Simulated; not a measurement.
# S6Tl6B2, PBEsol: a self-consistent calculation at fixed positions

Program: an electronic-structure code (development build), plane waves with its own PAW datasets. The cell is a known structure type with other elements put in, at an estimated volume, with no exact symmetry. It was generated, and needn't be a real material.

## Input

Lengths are in Å, energies in eV and positions fractional. Keys for the starting density, mixing and convergence are left out.

```yaml
crystal:
  lattice:
    - [5.71853287, -0.10886409, 0.04052104]
    - [-0.19395249, 10.0061333, 0.14477366]
    - [-0.94451558, 0.11777452, 6.86099957]
  atoms:
    - { symbol: S, position: [0.672323, 0.236777, 0.467765] }
    - { symbol: S, position: [0.327994, 0.7506, 0.564944] }
    - { symbol: Tl, position: [0.730515, 0.565113, 0.329393] }
    - { symbol: Tl, position: [0.233593, 0.087451, 0.661251] }
    - { symbol: Tl, position: [0.249072, 0.446038, 0.671347] }
    - { symbol: Tl, position: [0.712769, 0.96364, 0.31258] }
    - { symbol: B, position: [0.40732, 0.233609, 0.24735] }
    - { symbol: B, position: [0.618465, 0.741503, 0.758012] }
    - { symbol: S, position: [0.273304, 0.065058, 0.178301] }
    - { symbol: S, position: [0.754538, 0.57773, 0.877265] }
    - { symbol: S, position: [0.75854, 0.90974, 0.820333] }
    - { symbol: S, position: [0.253169, 0.415569, 0.146388] }
    - { symbol: Tl, position: [0.862364, 0.249665, 0.98065] }
    - { symbol: Tl, position: [0.185977, 0.756512, 0.016968] }
kpoints:
  mp_grid: { grid: [3, 2, 3], shift: [0.0, 0.5, 0.0] }
magnetization:
  spin_polarized: false
scf:
  occupations: { method: cold, width: 0.172 }
  lower_state_search: "off"
hamiltonian:
  pseudopotentials: { kind: paw }
  xc: pbesol
basis:
  ecutwfc: 420
```

## Result

- Free energy: -73392.0318 eV per cell, -5242.2880 eV per atom (its zero depends on the PAW datasets)
- Energy extrapolated to zero smearing: -73392.0318 eV per cell
- Valence electrons: 120
- k-points at the start of the run: 9
- Spin: not polarised

Electrons near each atom are the smooth valence density's integral over a sphere (radii in Å: S 1.32, Tl 1.40, B 1.15). The spheres may overlap, only waves up to 11 Å⁻¹ are summed, and the values aren't ionic charges.

| Atom | Electrons |
|---|---|
| S 1 | 5.21 |
| S 2 | 5.20 |
| Tl 3 | 11.11 |
| Tl 4 | 11.10 |
| Tl 5 | 11.11 |
| Tl 6 | 11.17 |
| B 7 | 2.69 |
| B 8 | 2.82 |
| S 9 | 5.35 |
| S 10 | 5.26 |
| S 11 | 5.31 |
| S 12 | 5.17 |
| Tl 13 | 11.14 |
| Tl 14 | 11.13 |

Long-wave Fourier components of the smooth valence density, as the integral over the cell of the density times exp(-iG·r), in electrons:

| h k l | d, Å | Re | Im |
|---|---|---|---|
| 0 1 0 | 9.997 | 0.82 | -2.13 |
| 0 0 1 | 6.865 | 2.99 | -0.09 |
| 0 1 1 | 5.738 | -0.29 | -0.11 |
| 1 0 0 | 5.668 | -0.21 | -1.58 |
| 0 1 -1 | 5.584 | -2.17 | 4.98 |
| 1 -1 0 | 5.005 | 0.28 | 4.24 |
| 0 2 0 | 4.999 | 4.77 | -5.02 |
| 1 1 0 | 4.860 | -1.94 | -2.62 |
| 1 0 -1 | 4.676 | -2.99 | -4.87 |
| 1 -1 -1 | 4.316 | -4.37 | -2.86 |
| 1 1 -1 | 4.159 | 7.34 | -2.99 |
| 1 0 1 | 4.119 | 29.9 | 4.89 |
| 0 2 1 | 4.098 | -18.7 | -0.60 |
| 0 2 -1 | 3.986 | -15.9 | 9.30 |

This state isn't known to be the ground state.
